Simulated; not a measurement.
# Yb2Sn2SiC, r2SCAN: a self-consistent calculation at fixed positions

Program: an electronic-structure code (development build), plane waves with its own PAW datasets. The cell is a known structure type with other elements put in, then strained and with its atoms displaced. It was generated, and needn't be a real material.

## Input

Lengths are in Å, energies in eV and positions fractional. Keys for the starting density, mixing and convergence are left out.

```yaml
crystal:
  lattice:
    - [-2.133095, 3.184978, 4.774313]
    - [4.21717, 0.015981, -0.032684]
    - [2.157475, 3.180774, -4.7606]
  atoms:
    - { symbol: Yb, position: [0.314358, 0.769784, 0.750373] }
    - { symbol: Yb, position: [0.701766, 0.170323, 0.344526] }
    - { symbol: Sn, position: [0.796703, 0.459168, 0.795983] }
    - { symbol: Sn, position: [0.234085, 0.602987, 0.205592] }
    - { symbol: Si, position: [0.048793, 0.068826, 0.015468] }
    - { symbol: C, position: [0.481654, 0.50561, 0.473119] }
kpoints:
  mp_grid: { grid: [4, 5, 4], shift: [0.0, 0.5, 0.0] }
magnetization:
  spin_polarized: false
scf:
  occupations: { method: cold, width: 0.1087 }
hamiltonian:
  pseudopotentials: { kind: paw }
  xc: r2scan
basis:
  ecutwfc: 500
```

## Result

- Free energy: -40573.4266 eV per cell, -6762.2378 eV per atom (its zero depends on the PAW datasets)
- Energy extrapolated to zero smearing: -40573.4291 eV per cell
- Valence electrons: 84
- k-points at the start of the run: 42
- Spin: not polarised

Electrons near each atom are the smooth valence density's integral over a sphere (radii in Å: Yb 1.40, Sn 1.40, Si 1.40, C 1.06). The spheres may overlap, only waves up to 11 Å⁻¹ are summed, and the values aren't ionic charges.

| Atom | Electrons |
|---|---|
| Yb 1 | 22.07 |
| Yb 2 | 22.05 |
| Sn 3 | 12.79 |
| Sn 4 | 13.42 |
| Si 5 | 3.76 |
| C 6 | 4.22 |

Long-wave Fourier components of the smooth valence density, as its integral over the cell times exp(-iG·r), in electrons:

| h k l | d, Å | Re | Im |
|---|---|---|---|
| 1 0 0 | 5.299 | -10.7 | -0.92 |
| 0 0 1 | 5.278 | -5.77 | 2.73 |
| 1 0 -1 | 4.751 | -3.54 | -10.6 |
| 1 -1 -1 | 3.877 | -7.21 | -0.67 |
| 0 1 0 | 3.832 | -7.39 | 4.87 |
| 0 1 1 | 3.528 | -28.4 | 2.76 |
| 1 -1 0 | 3.503 | -41.4 | 7.90 |
| 1 0 1 | 3.183 | 20.6 | -9.87 |
| 1 -1 -2 | 2.847 | 28.5 | 8.99 |
| 2 0 -1 | 2.841 | 26.4 | 4.29 |
| 2 -1 -1 | 2.840 | 19.6 | 0.41 |
| 1 0 -2 | 2.831 | 26.2 | 13.4 |
| 1 1 0 | 2.818 | 31.3 | 1.98 |
| 0 1 -1 | 2.799 | 15.8 | 13.3 |

This state isn't known to be the ground state.
